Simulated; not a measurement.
# LiZnP, HSE06: a self-consistent calculation at fixed positions

Program: an electronic-structure code (development build), plane waves with its own PAW datasets. The cell is strained, with displaced atoms. It was generated, and needn't be a real material.

## Input

Lengths are in Å, energies in eV and positions fractional. Keys for the starting density, mixing and convergence are left out.

```yaml
crystal:
  lattice:
    - [0.162604, 2.829556, 2.88888]
    - [2.854222, 0.08271, 2.968774]
    - [2.809036, 2.864264, 0.127896]
  atoms:
    - { symbol: Li, position: [0.795915, 0.721689, 0.710009] }
    - { symbol: Zn, position: [0.158829, 0.205869, 0.284604] }
    - { symbol: P, position: [0.98353, 0.040838, 0.994788] }
kpoints:
  mp_grid: { grid: [4, 3, 3], shift: [0, 0, 0] }
magnetization:
  spin_polarized: false
scf:
  occupations: { method: fermi_dirac }
hamiltonian:
  pseudopotentials: { kind: paw }
  xc: hse06
basis:
  ecutwfc: 420
```

## Result

The hybrid ran on the mesh above. Its free energy and density were then corrected to a 6×6×6 mesh, by adding the change that a PBE run showed between the two meshes.

- Free energy: -4280.9081 eV per cell, -1426.9694 eV per atom (its zero depends on the PAW datasets)
- Valence electrons: 20
- k-points at the start of the run: 19
- Spin: not polarised

Electrons near each atom are the smooth valence density's integral over a sphere (radii in Å: Li 1.40, Zn 1.40, P 1.39). The spheres may overlap, only waves up to 11 Å⁻¹ are summed, and the values aren't ionic charges.

| Atom | Electrons |
|---|---|
| Li 1 | 3.27 |
| Zn 2 | 11.52 |
| P 3 | 4.87 |

Long-wave Fourier components of the smooth valence density, as the integral over the cell of the density times exp(-iG·r), in electrons:

| h k l | d, Å | Re | Im |
|---|---|---|---|
| 1 1 1 | 3.384 | -2.62 | 4.93 |
| 0 1 0 | 3.252 | 4.15 | -7.10 |
| 0 0 1 | 3.186 | -0.26 | -6.56 |
| 1 0 0 | 3.130 | 7.21 | -5.19 |
| 1 1 0 | 2.859 | -5.58 | -6.26 |
| 1 0 1 | 2.803 | -7.85 | -2.55 |
| 0 1 1 | 2.743 | -8.18 | -1.59 |
| 1 2 1 | 2.056 | 5.74 | 5.54 |
| 2 1 1 | 2.016 | 4.06 | 5.81 |
| 1 1 2 | 2.002 | 7.46 | 3.12 |
| 0 1 -1 | 1.987 | 7.30 | 2.88 |
| 1 -1 0 | 1.921 | 7.42 | 1.22 |
| 1 0 -1 | 1.910 | 5.73 | 3.67 |
| 2 2 1 | 1.765 | 5.67 | 0.90 |

This state isn't known to be the ground state.
